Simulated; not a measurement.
# Ge2Mg4Os, a composed functional: a self-consistent calculation at fixed positions

Program: an electronic-structure code (development build), plane waves with its own PAW datasets. The cell is a crystal's, with a point defect. It was generated, and needn't be a real material.

## Input

Lengths are in Å, energies in eV and positions fractional. Keys for the starting density, mixing and convergence are left out.

```yaml
crystal:
  lattice:
    - [-3.227464, -0.057406, 3.310397]
    - [3.252095, 0.097883, 3.335028]
    - [0.15529, 6.740521, 0.040477]
  atoms:
    - { symbol: Ge, position: [0.977239, 0.024161, 0.986078] }
    - { symbol: Ge, position: [0.474144, 0.489983, 0.49627] }
    - { symbol: Mg, position: [0.000631, 0.530613, 0.26455] }
    - { symbol: Mg, position: [0.497707, 0.031476, 0.734843] }
    - { symbol: Mg, position: [0.992292, 0.505651, 0.746063] }
    - { symbol: Mg, position: [0.505413, 0.998781, 0.242041] }
    - { symbol: Os, position: [0.934763, 0.962542, 0.517442] }
kpoints:
  mp_grid: { grid: [4, 4, 3], shift: [0.0, 0.5, 0.0] }
magnetization:
  spin_polarized: false
scf:
  occupations: { method: gaussian, width: 0.0764 }
  lower_state_search: "off"
hamiltonian:
  pseudopotentials: { kind: paw }
  xc:
    exchange: { pbe: { weight: 1.0, kappa: 1.246, mu: 0.2269 } }
    correlation: lda
basis:
  ecutwfc: 420
```

## Result

- Free energy: -27927.3829 eV per cell, -3989.6261 eV per atom (its zero depends on the PAW datasets)
- Energy extrapolated to zero smearing: -27927.3755 eV per cell
- Valence electrons: 84
- k-points at the start of the run: 24
- Spin: not polarised

Electrons near each atom are the smooth valence density's integral over a sphere (radii in Å: Ge 1.40, Mg 1.40, Os 1.40). The spheres may overlap, only waves up to 11 Å⁻¹ are summed, and the values aren't ionic charges.

| Atom | Electrons |
|---|---|
| Ge 1 | 12.93 |
| Ge 2 | 12.94 |
| Mg 3 | 8.95 |
| Mg 4 | 9.08 |
| Mg 5 | 9.02 |
| Mg 6 | 8.91 |
| Os 7 | 14.81 |

Long-wave Fourier components of the smooth valence density, as its integral over the cell times exp(-iG·r), in electrons:

| h k l | d, Å | Re | Im |
|---|---|---|---|
| 0 0 1 | 6.734 | -15.7 | 2.40 |
| 0 1 0 | 4.654 | 12.2 | 0.75 |
| 1 0 0 | 4.621 | 11.7 | 5.38 |
| 0 1 1 | 3.906 | 14.2 | -1.58 |
| 1 0 -1 | 3.856 | 11.6 | -3.56 |
| 1 0 1 | 3.766 | 10.1 | 1.25 |
| 0 1 -1 | 3.755 | 8.78 | -5.63 |
| 0 0 2 | 3.367 | 1.12 | -1.14 |
| 1 1 0 | 3.322 | -0.99 | 11.4 |
| 1 -1 0 | 3.237 | 0.57 | 2.47 |
| 1 1 1 | 2.994 | -6.02 | -6.72 |
| 1 -1 -1 | 2.973 | -8.84 | -1.02 |
| 1 1 -1 | 2.966 | -5.61 | -9.36 |
| 1 -1 1 | 2.865 | -7.13 | 2.10 |

This state isn't known to be the ground state.
